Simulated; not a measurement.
# Rh2BaB2, PBE: a self-consistent calculation at fixed positions

Program: an electronic-structure code (development build), plane waves with its own PAW datasets. The cell matches entry 7209430 of the Crystallography Open Database, at 1.021 times its volume per atom.

## Input

Lengths are in Å, energies in eV and positions fractional. Keys for the starting density, mixing and convergence are left out.

```yaml
crystal:
  lattice:
    - [0.0, 3.942075, 0.0]
    - [3.942075, 0.0, 0.0]
    - [1.971038, 1.971038, -5.663901]
  atoms:
    - { symbol: Rh, position: [0.75, 0.25, 0.5] }
    - { symbol: Rh, position: [0.25, 0.75, 0.5] }
    - { symbol: Ba, position: [0.0, 0.0, 0.0] }
    - { symbol: B, position: [0.319, 0.319, 0.362] }
    - { symbol: B, position: [0.681, 0.681, 0.638] }
kpoints:
  mp_grid: { grid: [5, 5, 3], shift: [0.5, 0.5, 0.5] }
magnetization:
  spin_polarized: false
scf:
  occupations: { method: fermi_dirac }
  lower_state_search: "off"
hamiltonian:
  pseudopotentials: { kind: paw }
  xc: pbe
basis:
  ecutwfc: 420
```

## Result

- Free energy: -19069.5902 eV per cell, -3813.9180 eV per atom (its zero depends on the PAW datasets)
- Energy extrapolated to zero smearing: -19069.5595 eV per cell
- Valence electrons: 50
- k-points at the start of the run: 24
- Spin: not polarised

Electrons near each atom are the smooth valence density's integral over a sphere (radii in Å: Rh 1.40, Ba 1.40, B 1.15). The spheres may overlap, only waves up to 11 Å⁻¹ are summed, and the values aren't ionic charges.

| Atom | Electrons |
|---|---|
| Rh 1 | 16.66 |
| Rh 2 | 16.66 |
| Ba 3 | 7.39 |
| B 4 | 2.95 |
| B 5 | 2.95 |

Long-wave Fourier components of the smooth valence density, as its integral over the cell times exp(-iG·r), in electrons:

| h k l | d, Å | Re | Im |
|---|---|---|---|
| 0 0 1 | 5.664 | -25.7 | 0.00 |
| 0 1 0 | 3.723 | 3.25 | 0.00 |
| 0 1 1 | 3.723 | 3.25 | 0.00 |
| 1 0 0 | 3.723 | 3.25 | 0.00 |
| 1 0 1 | 3.723 | 3.25 | 0.00 |
| 0 0 2 | 2.832 | 22.7 | 0.00 |
| 1 1 1 | 2.788 | -14.7 | 0.00 |
| 1 -1 0 | 2.788 | -14.7 | 0.00 |
| 0 1 2 | 2.727 | 4.97 | 0.00 |
| 0 1 -1 | 2.727 | 4.97 | 0.00 |
| 1 0 2 | 2.727 | 4.97 | 0.00 |
| 1 0 -1 | 2.727 | 4.97 | 0.00 |
| 1 1 0 | 2.501 | 19.0 | 0.00 |
| 1 1 2 | 2.501 | 19.0 | 0.00 |

This state isn't known to be the ground state.
